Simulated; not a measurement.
# Mg4Zn8, a composed functional: a self-consistent calculation at fixed positions

Program: an electronic-structure code (development build), plane waves with its own PAW datasets. The cell is strained, with displaced atoms. It was generated, and needn't be a real material.

## Input

Lengths are in Å, energies in eV and positions fractional. Keys for the starting density, mixing and convergence are left out.

```yaml
crystal:
  lattice:
    - [2.591652, 4.459578, -0.001158]
    - [-2.466332, 4.387224, -0.018075]
    - [0.027857, -0.018284, 8.312674]
  atoms:
    - { symbol: Mg, position: [0.336374, 0.340545, 0.087958] }
    - { symbol: Mg, position: [0.683271, 0.627668, 0.570221] }
    - { symbol: Mg, position: [0.348753, 0.315932, 0.43358] }
    - { symbol: Mg, position: [0.669262, 0.660357, 0.942771] }
    - { symbol: Zn, position: [0.991638, 0.007516, 0.002212] }
    - { symbol: Zn, position: [0.995748, 0.007751, 0.505752] }
    - { symbol: Zn, position: [0.362397, 0.828075, 0.257019] }
    - { symbol: Zn, position: [0.167043, 0.173194, 0.749748] }
    - { symbol: Zn, position: [0.816148, 0.375057, 0.243868] }
    - { symbol: Zn, position: [0.667324, 0.165103, 0.745029] }
    - { symbol: Zn, position: [0.853722, 0.833819, 0.254674] }
    - { symbol: Zn, position: [0.174375, 0.658966, 0.741706] }
kpoints:
  mp_grid: { grid: [4, 4, 2], shift: [0.5, 0.5, 0.0] }
magnetization:
  spin_polarized: false
scf:
  occupations: { method: fermi_dirac, width: 0.1414 }
  lower_state_search: "off"
hamiltonian:
  pseudopotentials: { kind: paw }
  xc:
    exchange: { pbe: { weight: 1.0, kappa: 1.11, mu: 0.183 } }
    correlation: { pbe: { weight: 1.0, beta: 0.0858 } }
basis:
  ecutwfc: 420
```

## Result

- Free energy: -34084.7073 eV per cell, -2840.3923 eV per atom (its zero depends on the PAW datasets)
- Energy extrapolated to zero smearing: -34084.6062 eV per cell
- Valence electrons: 136
- k-points at the start of the run: 16
- Spin: not polarised

Electrons near each atom are the smooth valence density's integral over a sphere (radii in Å: Mg 1.40, Zn 1.40). The spheres may overlap, only waves up to 11 Å⁻¹ are summed, and the values aren't ionic charges.

| Atom | Electrons |
|---|---|
| Mg 1 | 8.95 |
| Mg 2 | 8.99 |
| Mg 3 | 8.95 |
| Mg 4 | 8.94 |
| Zn 5 | 11.47 |
| Zn 6 | 11.56 |
| Zn 7 | 11.53 |
| Zn 8 | 11.53 |
| Zn 9 | 11.59 |
| Zn 10 | 11.54 |
| Zn 11 | 11.56 |
| Zn 12 | 11.53 |

Long-wave Fourier components of the smooth valence density, as its integral over the cell times exp(-iG·r), in electrons:

| h k l | d, Å | Re | Im |
|---|---|---|---|
| 0 0 1 | 8.312 | -1.65 | -1.17 |
| 1 0 0 | 4.444 | 11.8 | 2.39 |
| 1 1 0 | 4.422 | 13.1 | -1.05 |
| 0 1 0 | 4.337 | 8.99 | -1.22 |
| 0 0 2 | 4.156 | -18.8 | -4.13 |
| 1 0 1 | 3.925 | 6.12 | 3.38 |
| 1 0 -1 | 3.913 | -5.70 | -1.50 |
| 1 1 -1 | 3.911 | 4.96 | -2.87 |
| 1 1 1 | 3.897 | -5.88 | 1.51 |
| 0 1 -1 | 3.858 | -7.58 | -0.43 |
| 0 1 1 | 3.832 | 7.20 | 2.54 |
| 1 0 2 | 3.041 | 1.41 | 1.06 |
| 1 1 -2 | 3.035 | 1.15 | 0.12 |
| 1 0 -2 | 3.030 | 0.95 | 3.62 |

This state isn't known to be the ground state.
